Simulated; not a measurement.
# As2K2Y, PBE: a self-consistent calculation at fixed positions

Program: an electronic-structure code (development build), plane waves with its own PAW datasets. The cell is a known structure type with other elements put in, at an estimated volume. It was generated, and needn't be a real material.

## Input

Lengths are in Å, energies in eV and positions fractional. Keys for the starting density, mixing and convergence are left out.

```yaml
crystal:
  lattice:
    - [0.0, 4.707321, 0.0]
    - [4.707321, 0.0, 0.0]
    - [2.35366, 2.35366, -5.691723]
  atoms:
    - { symbol: As, position: [0.375, 0.375, 0.25] }
    - { symbol: As, position: [0.625, 0.625, 0.75] }
    - { symbol: K, position: [0.75, 0.25, 0.5] }
    - { symbol: K, position: [0.25, 0.75, 0.5] }
    - { symbol: "Y", position: [0.0, 0.0, 0.0] }
kpoints:
  mp_grid: { grid: [4, 4, 3], shift: [0.5, 0.5, 0.5] }
magnetization:
  spin_polarized: false
scf:
  occupations: { method: fermi_dirac, width: 0.0326 }
  lower_state_search: "off"
hamiltonian:
  pseudopotentials: { kind: paw }
  xc: pbe
basis:
  ecutwfc: 420
```

## Result

- Free energy: -16634.1397 eV per cell, -3326.8279 eV per atom (its zero depends on the PAW datasets)
- Energy extrapolated to zero smearing: -16634.1342 eV per cell
- Valence electrons: 59
- k-points at the start of the run: 16
- Spin: not polarised

Electrons near each atom are the smooth valence density's integral over a sphere (radii in Å: As 1.40, K 1.40, Y 1.40). The spheres may overlap, only waves up to 11 Å⁻¹ are summed, and the values aren't ionic charges.

| Atom | Electrons |
|---|---|
| As 1 | 14.04 |
| As 2 | 14.04 |
| K 3 | 8.17 |
| K 4 | 8.17 |
| Y 5 | 8.63 |

Long-wave Fourier components of the smooth valence density, as its integral over the cell times exp(-iG·r), in electrons:

| h k l | d, Å | Re | Im |
|---|---|---|---|
| 0 0 1 | 5.692 | -6.38 | 0.00 |
| 0 1 0 | 4.350 | -10.2 | 0.00 |
| 0 1 1 | 4.350 | -10.2 | 0.00 |
| 1 0 0 | 4.350 | -10.2 | 0.00 |
| 1 0 1 | 4.350 | -10.2 | 0.00 |
| 1 1 1 | 3.329 | 16.2 | 0.00 |
| 1 -1 0 | 3.329 | 16.2 | 0.00 |
| 0 1 2 | 2.954 | 19.3 | 0.00 |
| 0 1 -1 | 2.954 | 19.3 | 0.00 |
| 1 0 2 | 2.954 | 19.3 | 0.00 |
| 1 0 -1 | 2.954 | 19.3 | 0.00 |
| 1 1 0 | 2.873 | 14.6 | 0.00 |
| 1 1 2 | 2.873 | 14.6 | 0.00 |
| 1 -1 1 | 2.873 | 14.6 | 0.00 |

This state isn't known to be the ground state.
